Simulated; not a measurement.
# F6YCs2Na, a composed functional: a self-consistent calculation at fixed positions

Program: an electronic-structure code (development build), plane waves with its own PAW datasets. The cell is a known structure type with other elements put in, at an estimated volume, with no exact symmetry. It was generated, and needn't be a real material.

## Input

Lengths are in Å, energies in eV and positions fractional. Keys for the starting density, mixing and convergence are left out.

```yaml
crystal:
  lattice:
    - [-0.01671763, 4.44523569, 4.65813642]
    - [4.35879656, 0.02214846, 4.61926932]
    - [4.38009774, 4.42767077, 0.00084729]
  atoms:
    - { symbol: F, position: [0.769872, 0.267414, 0.247864] }
    - { symbol: F, position: [0.255464, 0.783619, 0.199713] }
    - { symbol: F, position: [0.245583, 0.735673, 0.755539] }
    - { symbol: F, position: [0.744345, 0.254684, 0.752047] }
    - { symbol: F, position: [0.277448, 0.267473, 0.7323] }
    - { symbol: F, position: [0.752145, 0.728494, 0.294169] }
    - { symbol: "Y", position: [0.005244, 0.004254, 0.998932] }
    - { symbol: Cs, position: [0.217876, 0.241651, 0.272316] }
    - { symbol: Cs, position: [0.760471, 0.745731, 0.761511] }
    - { symbol: Na, position: [0.521418, 0.464403, 0.494526] }
kpoints:
  mp_grid: { grid: [4, 4, 4], shift: [0.0, 0.5, 0.0] }
magnetization:
  spin_polarized: false
scf:
  occupations: { method: fermi_dirac }
  lower_state_search: "off"
hamiltonian:
  pseudopotentials: { kind: paw }
  xc: { exchange: b88, correlation: pbe }
basis:
  ecutwfc: 420
```

## Result

- Free energy: -21612.7570 eV per cell, -2161.2757 eV per atom (its zero depends on the PAW datasets)
- Energy extrapolated to zero smearing: -21612.7570 eV per cell
- Valence electrons: 80
- k-points at the start of the run: 32
- Spin: not polarised

Electrons near each atom are the smooth valence density's integral over a sphere (radii in Å: F 0.96, Y 1.40, Cs 1.40, Na 1.40). The spheres may overlap, only waves up to 11 Å⁻¹ are summed, and the values aren't ionic charges.

| Atom | Electrons |
|---|---|
| F 1 | 6.74 |
| F 2 | 6.75 |
| F 3 | 6.70 |
| F 4 | 6.72 |
| F 5 | 6.70 |
| F 6 | 6.68 |
| Y 7 | 8.97 |
| Cs 8 | 6.72 |
| Cs 9 | 6.72 |
| Na 10 | 8.79 |

Long-wave Fourier components of the smooth valence density, as its integral over the cell times exp(-iG·r), in electrons:

| h k l | d, Å | Re | Im |
|---|---|---|---|
| 1 0 0 | 5.196 | 1.25 | 0.96 |
| 1 1 1 | 5.171 | -2.81 | -1.15 |
| 0 0 1 | 5.170 | -0.41 | 0.43 |
| 0 1 0 | 5.138 | -1.34 | -2.11 |
| 1 1 0 | 4.638 | 17.1 | -2.18 |
| 1 0 1 | 4.425 | 17.2 | -5.49 |
| 0 1 1 | 4.378 | 16.9 | 2.23 |
| 2 1 1 | 3.216 | 7.67 | 1.11 |
| 1 0 -1 | 3.197 | 7.60 | -1.36 |
| 0 1 -1 | 3.188 | 8.85 | 4.04 |
| 1 2 1 | 3.170 | 7.69 | 3.73 |
| 1 1 2 | 3.114 | 7.27 | -3.73 |
| 1 -1 0 | 3.111 | 6.96 | -4.37 |
| 2 1 0 | 2.782 | 0.89 | -0.95 |

This state isn't known to be the ground state.
